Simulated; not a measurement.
# PtMg2Li2Ge2, RPBE: a self-consistent calculation at fixed positions

Program: an electronic-structure code (development build), plane waves with its own PAW datasets. The cell is a known structure type with other elements put in, then strained and with its atoms displaced. It was generated, and needn't be a real material.

## Input

Lengths are in Å, energies in eV and positions fractional. Keys for the starting density, mixing and convergence are left out.

```yaml
crystal:
  lattice:
    - [4.160108, -0.067515, -0.033553]
    - [-2.138523, 3.692315, 0.044193]
    - [-0.024479, -2.37916, 7.841136]
  atoms:
    - { symbol: Pt, position: [0.016163, 0.014406, 0.998314] }
    - { symbol: Mg, position: [0.874458, 0.729299, 0.588606] }
    - { symbol: Mg, position: [0.13027, 0.262622, 0.401704] }
    - { symbol: Li, position: [0.432358, 0.852108, 0.286148] }
    - { symbol: Li, position: [0.579452, 0.143608, 0.714087] }
    - { symbol: Ge, position: [0.762073, 0.512858, 0.271187] }
    - { symbol: Ge, position: [0.246738, 0.486167, 0.73017] }
kpoints:
  mp_grid: { grid: [5, 5, 3], shift: [0.0, 0.0, 0.5] }
magnetization:
  spin_polarized: false
scf:
  occupations: { method: cold, width: 0.1183 }
  lower_state_search: "off"
hamiltonian:
  pseudopotentials: { kind: paw }
  xc: rpbe
basis:
  ecutwfc: 420
```

## Result

- Free energy: -25400.5350 eV per cell, -3628.6479 eV per atom (its zero depends on the PAW datasets)
- Energy extrapolated to zero smearing: -25400.5382 eV per cell
- Valence electrons: 72
- k-points at the start of the run: 38
- Spin: not polarised

Electrons near each atom are the smooth valence density's integral over a sphere (radii in Å: Pt 1.40, Mg 1.40, Li 1.40, Ge 1.40). The spheres may overlap, only waves up to 11 Å⁻¹ are summed, and the values aren't ionic charges.

| Atom | Electrons |
|---|---|
| Pt 1 | 16.58 |
| Mg 2 | 9.34 |
| Mg 3 | 9.35 |
| Li 4 | 3.17 |
| Li 5 | 3.15 |
| Ge 6 | 13.09 |
| Ge 7 | 13.05 |

Long-wave Fourier components of the smooth valence density, as its integral over the cell times exp(-iG·r), in electrons:

| h k l | d, Å | Re | Im |
|---|---|---|---|
| 0 0 1 | 7.858 | -3.41 | -0.29 |
| 0 0 2 | 3.929 | -5.84 | 0.86 |
| 1 -1 0 | 3.634 | 19.6 | -0.38 |
| 0 1 -1 | 3.606 | 19.5 | -1.38 |
| 1 0 0 | 3.523 | 20.2 | -1.29 |
| 0 1 0 | 3.507 | -7.80 | -1.19 |
| 1 -1 1 | 3.479 | -7.73 | 0.61 |
| 1 0 -1 | 3.419 | -8.79 | -0.85 |
| 1 -1 -1 | 3.143 | 16.2 | 0.27 |
| 0 1 -2 | 3.087 | 15.9 | -0.55 |
| 1 0 1 | 3.042 | 15.3 | -1.81 |
| 0 1 1 | 2.910 | 10.5 | -1.17 |
| 1 -1 2 | 2.864 | 10.5 | -0.30 |
| 1 0 -2 | 2.853 | 11.0 | -1.02 |

This state isn't known to be the ground state.
